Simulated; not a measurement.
# Na2Ir2Se4Tl3Er3Pd3, PBE: a self-consistent calculation at fixed positions

Program: an electronic-structure code (development build), plane waves with its own PAW datasets. The cell is a stack of two films. It was generated, and needn't be a real material.

## Input

Lengths are in Å, energies in eV and positions fractional. Keys for the starting density, mixing and convergence are left out.

```yaml
crystal:
  lattice:
    - [3.89494, -0.078934, -0.121547]
    - [-0.165459, 7.976265, -0.090886]
    - [-0.421324, -0.150296, 13.015819]
  atoms:
    - { symbol: Na, position: [0.649593, 0.177479, 0.111006] }
    - { symbol: Na, position: [0.209755, 0.409605, 0.325995] }
    - { symbol: Ir, position: [0.650091, 0.687835, 0.101141] }
    - { symbol: Ir, position: [0.156788, 0.874461, 0.329014] }
    - { symbol: Se, position: [0.157788, 0.470669, 0.095869] }
    - { symbol: Se, position: [0.640801, 0.680831, 0.334808] }
    - { symbol: Se, position: [0.184906, 0.913624, 0.121011] }
    - { symbol: Se, position: [0.66443, 0.136968, 0.351231] }
    - { symbol: Tl, position: [0.221543, 0.691443, 0.721426] }
    - { symbol: Tl, position: [0.195522, 0.310556, 0.593737] }
    - { symbol: Tl, position: [0.188388, 0.311905, 0.830759] }
    - { symbol: Er, position: [0.716391, 0.024292, 0.726431] }
    - { symbol: Er, position: [0.668145, 0.646661, 0.907274] }
    - { symbol: Er, position: [0.738583, 0.637824, 0.51027] }
    - { symbol: Pd, position: [0.166976, 0.945395, 0.552083] }
    - { symbol: Pd, position: [0.214647, 0.919778, 0.881529] }
    - { symbol: Pd, position: [0.722843, 0.453086, 0.701678] }
kpoints:
  mp_grid: { grid: [5, 3, 2], shift: [0.0, 0.0, 0.0] }
magnetization:
  spin_polarized: false
scf:
  occupations: { method: fermi_dirac }
  lower_state_search: "off"
hamiltonian:
  pseudopotentials: { kind: paw }
  xc: pbe
basis:
  ecutwfc: 420
```

## Result

- Free energy: -140233.5806 eV per cell, -8249.0342 eV per atom (its zero depends on the PAW datasets)
- Energy extrapolated to zero smearing: -140232.6703 eV per cell
- Valence electrons: 275
- k-points at the start of the run: 16
- Spin: not polarised

Electrons near each atom are the smooth valence density's integral over a sphere (radii in Å: Na 1.40, Ir 1.40, Se 1.40, Tl 1.40, Er 1.40, Pd 1.40). The spheres may overlap, only waves up to 11 Å⁻¹ are summed, and the values aren't ionic charges.

| Atom | Electrons |
|---|---|
| Na 1 | 8.25 |
| Na 2 | 8.33 |
| Ir 3 | 15.89 |
| Ir 4 | 15.71 |
| Se 5 | 15.00 |
| Se 6 | 15.39 |
| Se 7 | 14.95 |
| Se 8 | 14.84 |
| Tl 9 | 11.50 |
| Tl 10 | 11.40 |
| Tl 11 | 11.36 |
| Er 12 | 19.99 |
| Er 13 | 20.16 |
| Er 14 | 20.21 |
| Pd 15 | 17.14 |
| Pd 16 | 17.24 |
| Pd 17 | 17.52 |

Long-wave Fourier components of the smooth valence density, as its integral over the cell times exp(-iG·r), in electrons:

| h k l | d, Å | Re | Im |
|---|---|---|---|
| 0 0 1 | 12.993 | -7.08 | 15.3 |
| 0 1 0 | 7.969 | -0.55 | 47.6 |
| 0 1 -1 | 6.870 | -17.1 | 11.5 |
| 0 1 1 | 6.719 | 3.99 | 4.72 |
| 0 0 2 | 6.497 | -15.2 | -2.52 |
| 0 1 -2 | 5.098 | 0.54 | 10.1 |
| 0 1 2 | 4.975 | -24.0 | 28.7 |
| 0 0 3 | 4.331 | 5.21 | -24.0 |
| 0 2 0 | 3.985 | 16.6 | -5.36 |
| 1 0 0 | 3.886 | -3.10 | 8.09 |
| 0 1 -3 | 3.846 | 6.38 | -15.9 |
| 0 2 -1 | 3.837 | 5.51 | -15.8 |
| 1 0 -1 | 3.791 | 1.93 | -16.9 |
| 0 2 1 | 3.783 | -7.08 | 24.8 |

This state isn't known to be the ground state.
